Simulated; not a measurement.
# CsSbF6Te, a composed functional: a self-consistent calculation at fixed positions

Program: an electronic-structure code (development build), plane waves with its own PAW datasets. The cell is a crystal's, with a point defect. It was generated, and needn't be a real material.

## Input

Lengths are in Å, energies in eV and positions fractional. Keys for the starting density, mixing and convergence are left out.

```yaml
crystal:
  lattice:
    - [4.331503, 2.336153, 2.978273]
    - [-4.281918, 2.314241, 2.925267]
    - [0.005816, -4.744683, 3.029898]
  atoms:
    - { symbol: Cs, position: [0.474589, 0.503137, 0.481286] }
    - { symbol: Sb, position: [0.996853, 0.00117, 0.006003] }
    - { symbol: F, position: [0.196081, 0.298228, 0.903307] }
    - { symbol: F, position: [0.918799, 0.20409, 0.270737] }
    - { symbol: F, position: [0.287933, 0.912473, 0.18901] }
    - { symbol: F, position: [0.809354, 0.728026, 0.070364] }
    - { symbol: F, position: [0.077826, 0.794403, 0.70472] }
    - { symbol: F, position: [0.720068, 0.09388, 0.799519] }
    - { symbol: Te, position: [0.552017, 0.912978, 0.086143] }
kpoints:
  mp_grid: { grid: [2, 2, 2], shift: [0, 0, 0] }
magnetization:
  spin_polarized: false
scf:
  occupations: { method: methfessel_paxton, width: 0.1296 }
hamiltonian:
  pseudopotentials: { kind: paw }
  xc: { exchange: pbe, correlation: pbe, exx: { coeff: 0.095 } }
total_charge: -2
basis:
  ecutwfc: 420
```

## Result

The hybrid ran on the mesh above. Its free energy and density were then corrected to a 3×3×3 mesh, by adding the change that a PBE run showed between the two meshes.

- Free energy: -23968.2499 eV per cell, -2663.1389 eV per atom (its zero depends on the PAW datasets)
- Valence electrons: 84
- k-points at the start of the run: 8
- Spin: not polarised

Electrons near each atom are the smooth valence density's integral over a sphere (radii in Å: Cs 1.40, Sb 1.40, F 0.96, Te 1.40). The spheres may overlap, only waves up to 11 Å⁻¹ are summed, and the values aren't ionic charges.

| Atom | Electrons |
|---|---|
| Cs 1 | 6.78 |
| Sb 2 | 14.11 |
| F 3 | 6.76 |
| F 4 | 6.81 |
| F 5 | 7.09 |
| F 6 | 6.98 |
| F 7 | 6.74 |
| F 8 | 6.81 |
| Te 9 | 15.71 |

Long-wave Fourier components of the smooth valence density, as its integral over the cell times exp(-iG·r), in electrons:

| h k l | d, Å | Re | Im |
|---|---|---|---|
| 1 0 0 | 5.684 | 6.59 | 3.69 |
| 0 1 0 | 5.610 | 29.4 | 6.99 |
| 0 0 1 | 5.602 | 30.8 | -7.01 |
| 1 -1 0 | 4.306 | 7.17 | 11.5 |
| 1 0 -1 | 4.144 | 3.97 | -1.87 |
| 0 1 -1 | 4.125 | 20.8 | 10.6 |
| 1 0 1 | 3.852 | 8.36 | 10.4 |
| 0 1 1 | 3.821 | 26.9 | -0.89 |
| 1 1 0 | 3.739 | 4.55 | -0.51 |
| 1 -1 1 | 3.420 | 10.9 | 10.5 |
| 1 -1 -1 | 3.408 | 1.76 | 4.30 |
| 1 1 -1 | 3.262 | 5.82 | -6.07 |
| 1 1 1 | 2.977 | -29.0 | 1.30 |
| 2 0 0 | 2.842 | 6.53 | -3.69 |

This state isn't known to be the ground state.
